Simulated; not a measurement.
# C2Hf2, HSE06: a self-consistent calculation at fixed positions

Program: an electronic-structure code (development build), plane waves with its own PAW datasets. The cell is strained, with displaced atoms. It was generated, and needn't be a real material.

## Input

Lengths are in Å, energies in eV and positions fractional. Keys for the starting density, mixing and convergence are left out.

```yaml
crystal:
  lattice:
    - [-4.531555, 2.31643, 2.238184]
    - [2.318366, 0.009713, 2.333648]
    - [2.278539, 2.292413, 0.04954]
  atoms:
    - { symbol: C, position: [0.986703, 0.97981, 0.002433] }
    - { symbol: C, position: [0.488157, 0.504611, 0.483521] }
    - { symbol: Hf, position: [0.258391, 0.735114, 0.75289] }
    - { symbol: Hf, position: [0.74458, 0.207648, 0.272022] }
kpoints:
  mp_grid: { grid: [2, 4, 4], shift: [0, 0, 0] }
magnetization:
  spin_polarized: false
scf:
  occupations: { method: methfessel_paxton, width: 0.0381 }
hamiltonian:
  pseudopotentials: { kind: paw }
  xc: hse06
basis:
  ecutwfc: 420
```

## Result

The hybrid ran on the mesh above. Its free energy and density were then corrected to a 4×6×7 mesh, by adding the change that a PBE run showed between the two meshes.

- Free energy: -31948.9018 eV per cell, -7987.2254 eV per atom (its zero depends on the PAW datasets)
- Valence electrons: 60
- k-points at the start of the run: 20
- Spin: not polarised

Electrons near each atom are the smooth valence density's integral over a sphere (radii in Å: C 1.06, Hf 1.40). The spheres may overlap, only waves up to 11 Å⁻¹ are summed, and the values aren't ionic charges.

| Atom | Electrons |
|---|---|
| C 1 | 3.94 |
| C 2 | 4.04 |
| Hf 3 | 24.36 |
| Hf 4 | 24.37 |

Long-wave Fourier components of the smooth valence density, as its integral over the cell times exp(-iG·r), in electrons:

| h k l | d, Å | Re | Im |
|---|---|---|---|
| 1 0 0 | 5.262 | -1.93 | 0.05 |
| 0 1 0 | 2.784 | 2.78 | 0.87 |
| 1 -1 -1 | 2.779 | 0.54 | -0.14 |
| 0 0 1 | 2.748 | -1.97 | -0.12 |
| 0 1 1 | 2.682 | -27.6 | -2.86 |
| 1 -1 0 | 2.667 | -27.1 | 6.16 |
| 2 0 0 | 2.631 | -27.4 | 1.27 |
| 1 0 -1 | 2.605 | -27.1 | -2.01 |
| 1 1 0 | 2.296 | 30.8 | 5.15 |
| 1 0 1 | 2.296 | 31.3 | -2.00 |
| 2 -1 -1 | 2.281 | 31.0 | -3.08 |
| 1 1 1 | 2.128 | 1.77 | 0.23 |
| 2 -1 0 | 2.111 | 0.01 | -0.21 |
| 2 0 -1 | 2.065 | 3.65 | 0.41 |

This state isn't known to be the ground state.
